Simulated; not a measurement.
# F6TiMn, PBE +U: a self-consistent calculation at fixed positions

Program: an electronic-structure code (development build), plane waves with its own PAW datasets. The cell is a known structure type with other elements put in, then strained and with its atoms displaced. It was generated, and needn't be a real material.

## Input

Lengths are in Å, energies in eV and positions fractional. Keys for the starting density, mixing and convergence are left out.

```yaml
crystal:
  lattice:
    - [5.029114, 0.002274, -0.115252]
    - [-2.395836, 4.26879, 0.092399]
    - [2.401768, 1.490112, 4.574865]
  atoms:
    - { symbol: F, position: [0.867466, 0.703051, 0.714642] }
    - { symbol: F, position: [0.176759, 0.298058, 0.251768] }
    - { symbol: Ti, position: [0.028811, 0.490942, 0.504833], spin: 1.0 }
    - { symbol: F, position: [0.520987, 0.146372, 0.751428] }
    - { symbol: F, position: [0.467753, 0.849047, 0.265854] }
    - { symbol: F, position: [0.129615, 0.410882, 0.737176] }
    - { symbol: F, position: [0.869251, 0.604392, 0.273636] }
    - { symbol: Mn, position: [0.997987, 0.00664, 0.009752], spin: -4.5 }
kpoints:
  mp_grid: { grid: [5, 5, 4], shift: [0.0, 0.0, 0.5] }
magnetization:
  spin_polarized: true
scf:
  occupations: { method: gaussian, width: 0.1148 }
hamiltonian:
  pseudopotentials: { kind: paw }
  xc: pbe
  hubbard:
    sites:
      - { species: Mn, l: d, u_eff: 2.92 }
      - { species: Ti, l: d, u_eff: 5.77 }
    projectors: all-electron-ortho-atomic
basis:
  ecutwfc: 420
```

## Result

- Free energy: -11249.6565 eV per cell, -1406.2071 eV per atom (its zero depends on the PAW datasets)
- Energy extrapolated to zero smearing: -11249.6565 eV per cell
- Valence electrons: 69
- k-points at the start of the run: 50
- Spin: collinear
- Total spin moment of the cell: about -5.0 μB

Electrons near each atom are the smooth valence density's integral over a sphere (radii in Å: F 0.96, Ti 1.40, Mn 1.40). The spheres may overlap, only waves up to 11 Å⁻¹ are summed, and the values aren't ionic charges. The spin moments are the program's own, from other spheres that don't overlap.

| Atom | Electrons | Spin moment, μB |
|---|---|---|
| F 1 | 6.79 | -0.01 |
| F 2 | 6.80 | -0.02 |
| Ti 3 | 13.54 | -0.03 |
| F 4 | 6.76 | -0.03 |
| F 5 | 6.80 | -0.02 |
| F 6 | 6.90 | -0.01 |
| F 7 | 6.78 | -0.03 |
| Mn 8 | 14.14 | -4.12 |

Long-wave Fourier components of the smooth valence density, as its integral over the cell times exp(-iG·r), in electrons:

| h k l | d, Å | Re | Im |
|---|---|---|---|
| 0 0 1 | 4.615 | -0.23 | -0.60 |
| 1 -1 0 | 4.154 | 0.45 | 1.17 |
| 1 0 1 | 4.135 | -1.02 | 1.27 |
| 0 1 0 | 4.053 | -3.09 | -0.31 |
| 1 0 0 | 3.768 | 22.4 | -2.61 |
| 0 1 1 | 3.672 | 25.5 | -3.03 |
| 1 -1 1 | 3.543 | 24.2 | -2.90 |
| 1 -1 -1 | 2.772 | 11.0 | 2.31 |
| 1 0 2 | 2.669 | 13.8 | -3.10 |
| 0 1 -1 | 2.659 | 12.6 | -0.91 |
| 2 -1 1 | 2.510 | -1.36 | -2.50 |
| 1 1 1 | 2.507 | 3.98 | -1.61 |
| 1 -2 0 | 2.445 | 2.81 | -0.09 |
| 1 0 -1 | 2.382 | 4.49 | -0.26 |

This state isn't known to be the ground state.
